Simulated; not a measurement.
# KC4P3, r2SCAN: a self-consistent calculation at fixed positions

Program: an electronic-structure code (development build), plane waves with its own PAW datasets. The cell is a known structure type with other elements put in, then strained and with its atoms displaced. It was generated, and needn't be a real material.

## Input

Lengths are in Å, energies in eV and positions fractional. Keys for the starting density, mixing and convergence are left out.

```yaml
crystal:
  lattice:
    - [3.550641, -0.03249, -0.099345]
    - [-1.803458, 3.241393, 0.099006]
    - [-2.053834, 1.245618, 9.98318]
  atoms:
    - { symbol: K, position: [0.49787, 0.509618, 0.495305] }
    - { symbol: C, position: [0.158784, 0.933887, 0.290463] }
    - { symbol: C, position: [0.855895, 0.061664, 0.75058] }
    - { symbol: C, position: [0.246806, 0.583045, 0.913558] }
    - { symbol: C, position: [0.736364, 0.306382, 0.097313] }
    - { symbol: P, position: [0.268587, 0.765135, 0.684462] }
    - { symbol: P, position: [0.762099, 0.324243, 0.290708] }
    - { symbol: P, position: [0.964161, 0.990251, 0.002178] }
kpoints:
  mp_grid: { grid: [6, 6, 2], shift: [0.0, 0.0, 0.5] }
magnetization:
  spin_polarized: false
scf:
  occupations: { method: fermi_dirac }
  lower_state_search: "off"
hamiltonian:
  pseudopotentials: { kind: paw }
  xc: r2scan
basis:
  ecutwfc: 500
```

## Result

- Free energy: -4811.1661 eV per cell, -601.3958 eV per atom (its zero depends on the PAW datasets)
- Energy extrapolated to zero smearing: -4811.1041 eV per cell
- Valence electrons: 40
- k-points at the start of the run: 36
- Spin: not polarised

Electrons near each atom are the smooth valence density's integral over a sphere (radii in Å: K 1.40, C 1.06, P 1.39). The spheres may overlap, only waves up to 11 Å⁻¹ are summed, and the values aren't ionic charges.

| Atom | Electrons |
|---|---|
| K 1 | 8.08 |
| C 2 | 3.60 |
| C 3 | 3.46 |
| C 4 | 3.33 |
| C 5 | 3.41 |
| P 6 | 4.66 |
| P 7 | 4.93 |
| P 8 | 4.41 |

Long-wave Fourier components of the smooth valence density, as its integral over the cell times exp(-iG·r), in electrons:

| h k l | d, Å | Re | Im |
|---|---|---|---|
| 0 0 1 | 9.902 | -1.41 | -0.64 |
| 0 0 2 | 4.951 | 1.56 | 0.96 |
| 0 0 3 | 3.301 | 0.91 | -0.42 |
| 0 1 0 | 3.195 | -2.42 | -0.29 |
| 0 1 1 | 3.170 | 0.84 | -1.05 |
| 1 -1 -1 | 3.133 | 1.72 | 0.90 |
| 1 0 0 | 3.059 | -0.92 | 0.07 |
| 1 0 -1 | 3.041 | 4.28 | 1.03 |
| 1 -1 0 | 3.024 | 1.13 | 0.82 |
| 1 -1 -2 | 2.951 | 7.91 | -0.32 |
| 0 1 -1 | 2.925 | 6.70 | -1.94 |
| 0 1 2 | 2.870 | -9.13 | -0.26 |
| 1 0 1 | 2.817 | 7.28 | 1.15 |
| 1 0 -2 | 2.776 | -8.46 | -1.04 |

This state isn't known to be the ground state.
